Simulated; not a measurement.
# LaNi9Mg2, r2SCAN: a self-consistent calculation at fixed positions

Program: an electronic-structure code (development build), plane waves with its own PAW datasets. The cell is strained, with displaced atoms. It was generated, and needn't be a real material.

## Input

Lengths are in Å, energies in eV and positions fractional. Keys for the starting density, mixing and convergence are left out.

```yaml
crystal:
  lattice:
    - [4.946493, 0.025476, 0.021551]
    - [-2.451184, 4.274175, -0.00097]
    - [0.020123, -2.839639, 8.095278]
  atoms:
    - { symbol: La, position: [0.978811, 0.97923, 0.007657] }
    - { symbol: Ni, position: [0.497514, 0.992109, 0.481459] }
    - { symbol: Ni, position: [0.655644, 0.325863, 0.026128] }
    - { symbol: Ni, position: [0.277468, 0.626289, 0.980756] }
    - { symbol: Ni, position: [0.566205, 0.695446, 0.302284] }
    - { symbol: Ni, position: [0.582948, 0.14744, 0.277978] }
    - { symbol: Ni, position: [0.037755, 0.677877, 0.246522] }
    - { symbol: Ni, position: [0.414019, 0.324517, 0.747969] }
    - { symbol: Ni, position: [0.924109, 0.305965, 0.729781] }
    - { symbol: Ni, position: [0.395302, 0.830825, 0.761954] }
    - { symbol: Mg, position: [0.147867, 0.296832, 0.43916] }
    - { symbol: Mg, position: [0.843908, 0.716883, 0.585683] }
kpoints:
  mp_grid: { grid: [4, 5, 3], shift: [0.5, 0.5, 0.5] }
magnetization:
  spin_polarized: false
scf:
  occupations: { method: methfessel_paxton, width: 0.0255 }
  lower_state_search: "off"
hamiltonian:
  pseudopotentials: { kind: paw }
  xc: r2scan
basis:
  ecutwfc: 500
```

## Result

- Free energy: -62724.7394 eV per cell, -5227.0616 eV per atom (its zero depends on the PAW datasets)
- Energy extrapolated to zero smearing: -62724.7392 eV per cell
- Valence electrons: 193
- k-points at the start of the run: 30
- Spin: not polarised

Electrons near each atom are the smooth valence density's integral over a sphere (radii in Å: La 1.40, Ni 1.38, Mg 1.40). The spheres may overlap, only waves up to 11 Å⁻¹ are summed, and the values aren't ionic charges.

| Atom | Electrons |
|---|---|
| La 1 | 8.30 |
| Ni 2 | 18.36 |
| Ni 3 | 17.74 |
| Ni 4 | 17.76 |
| Ni 5 | 18.19 |
| Ni 6 | 18.02 |
| Ni 7 | 17.81 |
| Ni 8 | 17.76 |
| Ni 9 | 17.76 |
| Ni 10 | 17.77 |
| Mg 11 | 8.99 |
| Mg 12 | 8.97 |

Long-wave Fourier components of the smooth valence density, as its integral over the cell times exp(-iG·r), in electrons:

| h k l | d, Å | Re | Im |
|---|---|---|---|
| 0 0 1 | 8.101 | 0.34 | -0.88 |
| 1 0 0 | 4.245 | -35.5 | -1.57 |
| 0 1 -1 | 4.218 | -42.0 | 3.10 |
| 1 -1 0 | 4.197 | -41.1 | 1.79 |
| 0 0 2 | 4.051 | -27.2 | 12.2 |
| 0 1 0 | 4.048 | -7.86 | 0.30 |
| 1 0 -1 | 4.044 | -11.6 | -8.88 |
| 1 -1 1 | 4.031 | -18.7 | -1.94 |
| 1 0 1 | 3.528 | 23.0 | -3.18 |
| 0 1 -2 | 3.495 | 11.8 | -7.15 |
| 1 -1 -1 | 3.483 | 7.60 | -9.62 |
| 0 1 1 | 3.222 | -3.22 | -5.42 |
| 1 -1 2 | 3.214 | -12.7 | -0.30 |
| 1 0 -2 | 3.207 | -8.33 | 17.8 |

This state isn't known to be the ground state.
